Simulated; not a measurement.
# Pb2O7N2F2, PBE: a self-consistent calculation at fixed positions

Program: an electronic-structure code (development build), plane waves with its own PAW datasets. The cell is a slab in vacuum. It was generated, and needn't be a real material.

## Input

Lengths are in Å, energies in eV and positions fractional. Keys for the starting density, mixing and convergence are left out.

```yaml
crystal:
  lattice:
    - [4.937078, 0.0, 0.0]
    - [2.452437, 7.578584, 0.0]
    - [0.0, 0.0, 21.00569246]
  atoms:
    - { symbol: Pb, position: [0.128384, 0.757197, 0.40821729] }
    - { symbol: Pb, position: [0.861078, 0.238865, 0.40908207] }
    - { symbol: O, position: [0.272058, 0.773163, 0.53208943] }
    - { symbol: O, position: [0.033029, 0.251343, 0.53467621] }
    - { symbol: O, position: [0.69543, 0.631223, 0.48377658] }
    - { symbol: O, position: [0.303484, 0.379662, 0.58962042] }
    - { symbol: O, position: [0.687164, 0.61096, 0.58283839] }
    - { symbol: O, position: [0.309323, 0.384172, 0.48224585] }
    - { symbol: "N", position: [0.539345, 0.681534, 0.53797641] }
    - { symbol: "N", position: [0.244559, 0.312345, 0.53699261] }
    - { symbol: F, position: [0.743995, 0.997304, 0.59534778] }
    - { symbol: F, position: [0.745824, 0.984064, 0.48117536] }
    - { symbol: O, position: [0.285305, 0.015393, 0.40465222] }
kpoints:
  mp_grid: { grid: [4, 3, 1], shift: [0.5, 0.5, 0.0] }
magnetization:
  spin_polarized: false
scf:
  occupations: { method: fermi_dirac }
  lower_state_search: "off"
hamiltonian:
  pseudopotentials: { kind: paw }
  xc: pbe
efield:
  axis: 3
  dipole_correction: true
  amplitude: -0.201
basis:
  ecutwfc: 420
```

## Result

- Free energy: -30149.8560 eV per cell, -2319.2197 eV per atom (its zero depends on the PAW datasets)
- Energy extrapolated to zero smearing: -30149.6222 eV per cell
- Valence electrons: 94
- k-points at the start of the run: 6
- Spin: not polarised

Electrons near each atom are the smooth valence density's integral over a sphere (radii in Å: Pb 1.40, O 0.95, N 1.02, F 0.96). The spheres may overlap, only waves up to 11 Å⁻¹ are summed, and the values aren't ionic charges.

| Atom | Electrons |
|---|---|
| Pb 1 | 11.70 |
| Pb 2 | 11.73 |
| O 3 | 5.76 |
| O 4 | 5.80 |
| O 5 | 5.71 |
| O 6 | 5.72 |
| O 7 | 5.91 |
| O 8 | 5.71 |
| N 9 | 6.34 |
| N 10 | 6.12 |
| F 11 | 6.36 |
| F 12 | 6.51 |
| O 13 | 5.41 |

Long-wave Fourier components of the smooth valence density, as its integral over the cell times exp(-iG·r), in electrons:

| h k l | d, Å | Re | Im |
|---|---|---|---|
| 0 0 1 | 21.006 | -84.1 | -5.22 |
| 0 0 2 | 10.503 | 58.2 | 7.35 |
| 0 1 0 | 7.579 | 1.49 | 0.23 |
| 0 1 1 | 7.129 | -0.22 | -5.63 |
| 0 1 -1 | 7.129 | -0.45 | 4.80 |
| 0 0 3 | 7.002 | -26.0 | -5.15 |
| 0 1 2 | 6.146 | -2.67 | 9.67 |
| 0 1 -2 | 6.146 | -2.40 | -7.89 |
| 0 0 4 | 5.251 | -1.65 | -0.17 |
| 0 1 3 | 5.143 | 5.68 | -11.2 |
| 0 1 -3 | 5.143 | 5.60 | 8.29 |
| 1 0 0 | 4.697 | 5.41 | -1.48 |
| 1 1 0 | 4.691 | 6.17 | -0.84 |
| 1 0 1 | 4.584 | -7.49 | -6.77 |

This state isn't known to be the ground state.
